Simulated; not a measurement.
# Au4F4Se4, a composed functional: a self-consistent calculation at fixed positions

Program: an electronic-structure code (development build), plane waves with its own PAW datasets. The cell is a known structure type with other elements put in, at an estimated volume. It was generated, and needn't be a real material.

## Input

Lengths are in Å, energies in eV and positions fractional. Keys for the starting density, mixing and convergence are left out.

```yaml
crystal:
  lattice:
    - [7.003175, 0.0, 0.0]
    - [0.0, 3.398634, 0.0]
    - [0.0, 0.0, 8.514904]
  atoms:
    - { symbol: Au, position: [0.87147, 0.25, 0.37255] }
    - { symbol: Au, position: [0.62853, 0.75, 0.87255] }
    - { symbol: Au, position: [0.37147, 0.25, 0.12745] }
    - { symbol: Au, position: [0.12853, 0.75, 0.62745] }
    - { symbol: F, position: [0.01489, 0.75, 0.17185] }
    - { symbol: F, position: [0.48511, 0.25, 0.67185] }
    - { symbol: F, position: [0.51489, 0.75, 0.32815] }
    - { symbol: F, position: [0.98511, 0.25, 0.82815] }
    - { symbol: Se, position: [0.1694, 0.25, 0.4485] }
    - { symbol: Se, position: [0.3306, 0.75, 0.9485] }
    - { symbol: Se, position: [0.6694, 0.25, 0.0515] }
    - { symbol: Se, position: [0.8306, 0.75, 0.5515] }
kpoints:
  mp_grid: { grid: [3, 5, 2], shift: [0.0, 0.5, 0.0] }
magnetization:
  spin_polarized: false
scf:
  occupations: { method: gaussian, width: 0.091 }
  lower_state_search: "off"
hamiltonian:
  pseudopotentials: { kind: paw }
  xc:
    exchange: { pbe: { weight: 1.0, kappa: 0.568, mu: 0.1049 } }
    correlation: lyp
basis:
  ecutwfc: 420
```

## Result

- Free energy: -76567.9800 eV per cell, -6380.6650 eV per atom (its zero depends on the PAW datasets)
- Energy extrapolated to zero smearing: -76567.9471 eV per cell
- Valence electrons: 168
- k-points at the start of the run: 12
- Spin: not polarised

Electrons near each atom are the smooth valence density's integral over a sphere (radii in Å: Au 1.40, F 0.96, Se 1.40). The spheres may overlap, only waves up to 11 Å⁻¹ are summed, and the values aren't ionic charges.

| Atom | Electrons |
|---|---|
| Au 1 | 18.22 |
| Au 2 | 18.22 |
| Au 3 | 18.22 |
| Au 4 | 18.22 |
| F 5 | 6.57 |
| F 6 | 6.57 |
| F 7 | 6.57 |
| F 8 | 6.57 |
| Se 9 | 15.64 |
| Se 10 | 15.64 |
| Se 11 | 15.64 |
| Se 12 | 15.64 |

Long-wave Fourier components of the smooth valence density, as its integral over the cell times exp(-iG·r), in electrons:

| h k l | d, Å | Re | Im |
|---|---|---|---|
| 1 0 1 | 5.409 | -44.0 | 0.00 |
| 1 0 -1 | 5.409 | -44.0 | 0.00 |
| 0 0 2 | 4.258 | 25.6 | 0.00 |
| 1 0 2 | 3.638 | -15.3 | 0.00 |
| 1 0 -2 | 3.638 | 15.3 | 0.00 |
| 2 0 0 | 3.502 | -3.72 | 0.00 |
| 2 0 1 | 3.239 | 19.4 | 0.00 |
| 2 0 -1 | 3.239 | -19.4 | 0.00 |
| 0 1 1 | 3.156 | -28.9 | 0.00 |
| 0 1 -1 | 3.156 | 28.9 | 0.00 |
| 1 1 1 | 2.878 | 13.3 | 0.00 |
| 1 1 -1 | 2.878 | 13.3 | 0.00 |
| 1 -1 1 | 2.878 | -13.3 | 0.00 |
| 1 -1 -1 | 2.878 | -13.3 | 0.00 |

This state isn't known to be the ground state.
